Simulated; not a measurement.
# Cr2Na2O4, r2SCAN +U: a self-consistent calculation at fixed positions

Program: an electronic-structure code (development build), plane waves with its own PAW datasets. The cell is a known structure type with other elements put in, at an estimated volume. It was generated, and needn't be a real material.

## Input

Lengths are in Å, energies in eV and positions fractional. Keys for the starting density, mixing and convergence are left out.

```yaml
crystal:
  lattice:
    - [0.0, 5.179992, 0.0]
    - [-1.495336, 0.863335, 5.447126]
    - [1.495336, 0.863335, 5.447126]
  atoms:
    - { symbol: Cr, position: [0.25, 0.25, 0.25], spin: 3.0 }
    - { symbol: Cr, position: [0.75, 0.75, 0.75], spin: -3.0 }
    - { symbol: Na, position: [0.0, 0.0, 0.0] }
    - { symbol: Na, position: [0.5, 0.5, 0.5] }
    - { symbol: O, position: [0.3825, 0.8525, 0.8525] }
    - { symbol: O, position: [0.8825, 0.3525, 0.3525] }
    - { symbol: O, position: [0.1175, 0.6475, 0.6475] }
    - { symbol: O, position: [0.6175, 0.1475, 0.1475] }
kpoints:
  mp_grid: { grid: [4, 6, 6], shift: [0.5, 0.0, 0.0] }
magnetization:
  spin_polarized: true
scf:
  occupations: { method: fermi_dirac }
hamiltonian:
  pseudopotentials: { kind: paw }
  xc: r2scan
  hubbard:
    projectors: all-electron-ortho-atomic
    sites:
      - { species: Cr, l: d, u_eff: 4.92 }
      - { species: O, l: p, u_eff: 0.0 }
    v: [{ species: [Cr, O], l: [d, p], v: 0.96, r_cut: 2.468 }]
basis:
  ecutwfc: 500
```

## Result

- Free energy: -12021.1350 eV per cell, -1502.6419 eV per atom (its zero depends on the PAW datasets)
- Energy extrapolated to zero smearing: -12021.1350 eV per cell
- Valence electrons: 70
- k-points at the start of the run: 42
- Spin: collinear
- Total spin moment of the cell: about 0.0 μB

Electrons near each atom are the smooth valence density's integral over a sphere (radii in Å: Cr 1.40, Na 1.40, O 0.95). The spheres may overlap, only waves up to 11 Å⁻¹ are summed, and the values aren't ionic charges. The spin moments are the program's own, from other spheres that don't overlap.

| Atom | Electrons | Spin moment, μB |
|---|---|---|
| Cr 1 | 13.66 | 2.55 |
| Cr 2 | 13.66 | -2.55 |
| Na 3 | 8.52 | 0.00 |
| Na 4 | 8.52 | 0.00 |
| O 5 | 5.76 | -0.01 |
| O 6 | 5.76 | 0.01 |
| O 7 | 5.76 | -0.01 |
| O 8 | 5.76 | 0.01 |

Long-wave Fourier components of the smooth valence density, as its integral over the cell times exp(-iG·r), in electrons:

| h k l | d, Å | Re | Im |
|---|---|---|---|
| 0 1 1 | 5.447 | -14.3 | 0.00 |
| 0 2 2 | 2.724 | 15.7 | 0.00 |
| 1 0 1 | 2.558 | -2.59 | 0.00 |
| 1 1 0 | 2.558 | -2.59 | 0.00 |
| 2 0 0 | 2.558 | -2.59 | 0.00 |
| 1 0 -1 | 2.469 | 13.0 | 0.00 |
| 1 -1 0 | 2.469 | 13.0 | 0.00 |
| 2 1 1 | 2.469 | 13.0 | 0.00 |
| 1 1 2 | 2.187 | 38.6 | 0.00 |
| 1 2 1 | 2.187 | 38.6 | 0.00 |
| 2 -1 -1 | 2.187 | 38.6 | 0.00 |
| 2 2 2 | 2.030 | 2.91 | 0.00 |
| 1 -2 -1 | 2.030 | 2.93 | 0.00 |
| 1 -1 -2 | 2.030 | 2.93 | 0.00 |

This state isn't known to be the ground state.
